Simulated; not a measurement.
# CoFe, PBE: a self-consistent calculation at fixed positions

Program: an electronic-structure code (development build), plane waves with its own PAW datasets. The cell is a known structure type with other elements put in, at an estimated volume. It was generated, and needn't be a real material.

## Input

Lengths are in Å, energies in eV and positions fractional. Keys for the starting density, mixing and convergence are left out.

```yaml
crystal:
  lattice:
    - [2.46549627, 0.0, 0.0]
    - [0.0, 2.46549627, 0.0]
    - [0.0, 0.0, 3.48673826]
  atoms:
    - { symbol: Co, position: [0.0, 0.0, 0.0], spin: 2.77, spin_axis: [0.0, 0.0, 1.0] }
    - { symbol: Fe, position: [0.5, 0.5, 0.5], spin: 3.69, spin_axis: [0.29567, 0.0, -0.95529] }
kpoints:
  mp_grid: { grid: [7, 7, 5], shift: [0.0, 0.0, 0.0] }
magnetization:
  noncollinear: true
  spin_orbit: false
scf:
  occupations: { method: fermi_dirac, width: 0.0642 }
hamiltonian:
  pseudopotentials: { kind: paw }
  xc: pbe
basis:
  ecutwfc: 420
```

## Result

The moments were held by a constraint that the input above leaves out: spin_locking {"lock_directions": true}.

- Free energy: -9606.4400 eV per cell, -4803.2200 eV per atom (its zero depends on the PAW datasets)
- Energy extrapolated to zero smearing: -9606.4176 eV per cell
- Valence electrons: 33
- k-points at the start of the run: 30
- Spin: spinor wavefunctions
- Total spin moment of the cell: about (0.6, 0.0, -1.8) μB

Electrons near each atom are the smooth valence density's integral over a sphere (radii in Å: Co 1.39, Fe 1.40). The spheres may overlap, only waves up to 11 Å⁻¹ are summed, and the values aren't ionic charges. The spin moments are the program's own, under a smooth weight round each atom that overlaps its neighbours', so an atom can show some of a neighbour's spin and they needn't add up to the total.

| Atom | Electrons | Spin moment (x, y, z), μB |
|---|---|---|
| Co 1 | 17.27 | 0.01, 0.00, -0.04 |
| Fe 2 | 16.27 | 0.55, 0.00, -1.79 |

Long-wave Fourier components of the smooth valence density, as its integral over the cell times exp(-iG·r), in electrons:

| h k l | d, Å | Re | Im |
|---|---|---|---|
| 0 0 1 | 3.487 | 1.15 | 0.00 |
| 0 1 0 | 2.466 | 1.19 | 0.00 |
| 1 0 0 | 2.466 | 1.19 | 0.00 |
| 0 1 1 | 2.013 | 17.9 | 0.00 |
| 0 1 -1 | 2.013 | 17.9 | 0.00 |
| 1 0 1 | 2.013 | 17.9 | 0.00 |
| 1 0 -1 | 2.013 | 17.9 | 0.00 |
| 1 1 0 | 1.743 | 15.5 | 0.00 |
| 1 -1 0 | 1.743 | 15.5 | 0.00 |
| 0 0 2 | 1.743 | 15.6 | 0.00 |
| 1 1 1 | 1.559 | 1.16 | 0.00 |
| 1 1 -1 | 1.559 | 1.16 | 0.00 |
| 1 -1 1 | 1.559 | 1.16 | 0.00 |
| 1 -1 -1 | 1.559 | 1.16 | 0.00 |
